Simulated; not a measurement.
# CuCl3Rb, r2SCAN: a self-consistent calculation at fixed positions

Program: an electronic-structure code (development build), plane waves with its own PAW datasets. The cell is a known structure type with other elements put in, at an estimated volume. It was generated, and needn't be a real material.

## Input

Lengths are in Å, energies in eV and positions fractional. Keys for the starting density, mixing and convergence are left out.

```yaml
crystal:
  lattice:
    - [4.85870083, 0.0, 0.0]
    - [0.0, 4.85870083, 0.0]
    - [0.0, 0.0, 4.85870083]
  atoms:
    - { symbol: Cu, position: [0.0, 0.0, 0.0], spin: 1.0 }
    - { symbol: Cl, position: [0.5, 0.0, 0.0] }
    - { symbol: Cl, position: [0.0, 0.5, 0.0] }
    - { symbol: Cl, position: [0.0, 0.0, 0.5] }
    - { symbol: Rb, position: [0.5, 0.5, 0.5] }
kpoints:
  mp_grid: { grid: [4, 4, 4], shift: [0.5, 0.5, 0.5] }
magnetization:
  spin_polarized: true
scf:
  occupations: { method: fermi_dirac, width: 0.0434 }
hamiltonian:
  pseudopotentials: { kind: paw }
  xc: r2scan
basis:
  ecutwfc: 500
```

## Result

- Free energy: -13166.6089 eV per cell, -2633.3218 eV per atom (its zero depends on the PAW datasets)
- Energy extrapolated to zero smearing: -13166.5999 eV per cell
- Valence electrons: 49
- k-points at the start of the run: 4
- Spin: collinear
- Total spin moment of the cell: about 0.2 μB

Electrons near each atom are the smooth valence density's integral over a sphere (radii in Å: Cu 1.40, Cl 1.28, Rb 1.40). The spheres may overlap, only waves up to 11 Å⁻¹ are summed, and the values aren't ionic charges. The spin moments are the program's own, from other spheres that don't overlap.

| Atom | Electrons | Spin moment, μB |
|---|---|---|
| Cu 1 | 18.30 | 0.15 |
| Cl 2 | 6.25 | 0.03 |
| Cl 3 | 6.25 | 0.03 |
| Cl 4 | 6.25 | 0.03 |
| Rb 5 | 7.48 | 0.00 |

Long-wave Fourier components of the smooth valence density, as the integral over the cell of the density times exp(-iG·r), in electrons:

| h k l | d, Å | Re | Im |
|---|---|---|---|
| 0 0 1 | 4.859 | 15.8 | 0.00 |
| 0 1 0 | 4.859 | 15.8 | 0.00 |
| 1 0 0 | 4.859 | 15.8 | 0.00 |
| 0 1 1 | 3.436 | 15.9 | 0.00 |
| 0 1 -1 | 3.436 | 15.9 | 0.00 |
| 1 0 1 | 3.436 | 15.9 | 0.00 |
| 1 0 -1 | 3.436 | 15.9 | 0.00 |
| 1 1 0 | 3.436 | 15.9 | 0.00 |
| 1 -1 0 | 3.436 | 15.9 | 0.00 |
| 1 1 1 | 2.805 | 0.73 | 0.00 |
| 1 1 -1 | 2.805 | 0.73 | 0.00 |
| 1 -1 1 | 2.805 | 0.73 | 0.00 |
| 1 -1 -1 | 2.805 | 0.73 | 0.00 |
| 0 0 2 | 2.429 | 23.2 | 0.00 |

This state isn't known to be the ground state.
